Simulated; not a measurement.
# TlNiF4, a composed functional: a self-consistent calculation at fixed positions

Program: an electronic-structure code (development build), plane waves with its own PAW datasets. The cell is a known structure type with other elements put in, at an estimated volume. It was generated, and needn't be a real material.

## Input

Lengths are in Å, energies in eV and positions fractional. Keys for the starting density, mixing and convergence are left out.

```yaml
crystal:
  lattice:
    - [3.519583, 0.0, 0.0]
    - [0.0, 3.519583, 0.0]
    - [0.0, 0.0, 6.196257]
  atoms:
    - { symbol: Tl, position: [0.0, 0.0, 0.0] }
    - { symbol: Ni, position: [0.5, 0.5, 0.5], spin: 2.0 }
    - { symbol: F, position: [0.5, 0.0, 0.5] }
    - { symbol: F, position: [0.0, 0.5, 0.5] }
    - { symbol: F, position: [0.5, 0.5, 0.21] }
    - { symbol: F, position: [0.5, 0.5, 0.79] }
kpoints:
  mp_grid: { grid: [5, 5, 3], shift: [0, 0, 0] }
magnetization:
  spin_polarized: true
scf:
  occupations: { method: fermi_dirac, width: 0.0471 }
hamiltonian:
  pseudopotentials: { kind: paw }
  xc:
    exchange: pbe
    correlation: pbe
    exx: [{ coeff: 0.231, omega: 0.695 }, { coeff: 0.082 }]
basis:
  ecutwfc: 420
```

## Result

- Free energy: -20515.5668 eV per cell, -3419.2611 eV per atom (its zero depends on the PAW datasets)
- Energy extrapolated to zero smearing: -20515.5645 eV per cell
- Valence electrons: 59
- k-points at the start of the run: 12
- Spin: collinear
- Total spin moment of the cell: about 1.0 μB

Electrons near each atom are the smooth valence density's integral over a sphere (radii in Å: Tl 1.40, Ni 1.38, F 0.96). The spheres may overlap, only waves up to 11 Å⁻¹ are summed, and the values aren't ionic charges. The spin moments are the program's own, from other spheres that don't overlap.

| Atom | Electrons | Spin moment, μB |
|---|---|---|
| Tl 1 | 11.10 | -0.01 |
| Ni 2 | 20.00 | 0.97 |
| F 3 | 6.88 | 0.01 |
| F 4 | 6.88 | 0.01 |
| F 5 | 6.75 | -0.03 |
| F 6 | 6.75 | -0.03 |

Long-wave Fourier components of the smooth valence density, as its integral over the cell times exp(-iG·r), in electrons:

| h k l | d, Å | Re | Im |
|---|---|---|---|
| 0 0 1 | 6.196 | -15.5 | 0.00 |
| 0 1 0 | 3.520 | -18.0 | 0.00 |
| 1 0 0 | 3.520 | -18.0 | 0.00 |
| 0 0 2 | 3.098 | 22.0 | 0.00 |
| 0 1 1 | 3.060 | 17.7 | 0.00 |
| 0 1 -1 | 3.060 | 17.7 | 0.00 |
| 1 0 1 | 3.060 | 17.7 | 0.00 |
| 1 0 -1 | 3.060 | 17.7 | 0.00 |
| 1 1 0 | 2.489 | 17.6 | 0.00 |
| 1 -1 0 | 2.489 | 17.6 | 0.00 |
| 0 1 2 | 2.325 | 1.61 | 0.00 |
| 0 1 -2 | 2.325 | 1.61 | 0.00 |
| 1 0 2 | 2.325 | 1.61 | 0.00 |
| 1 0 -2 | 2.325 | 1.61 | 0.00 |

This state isn't known to be the ground state.
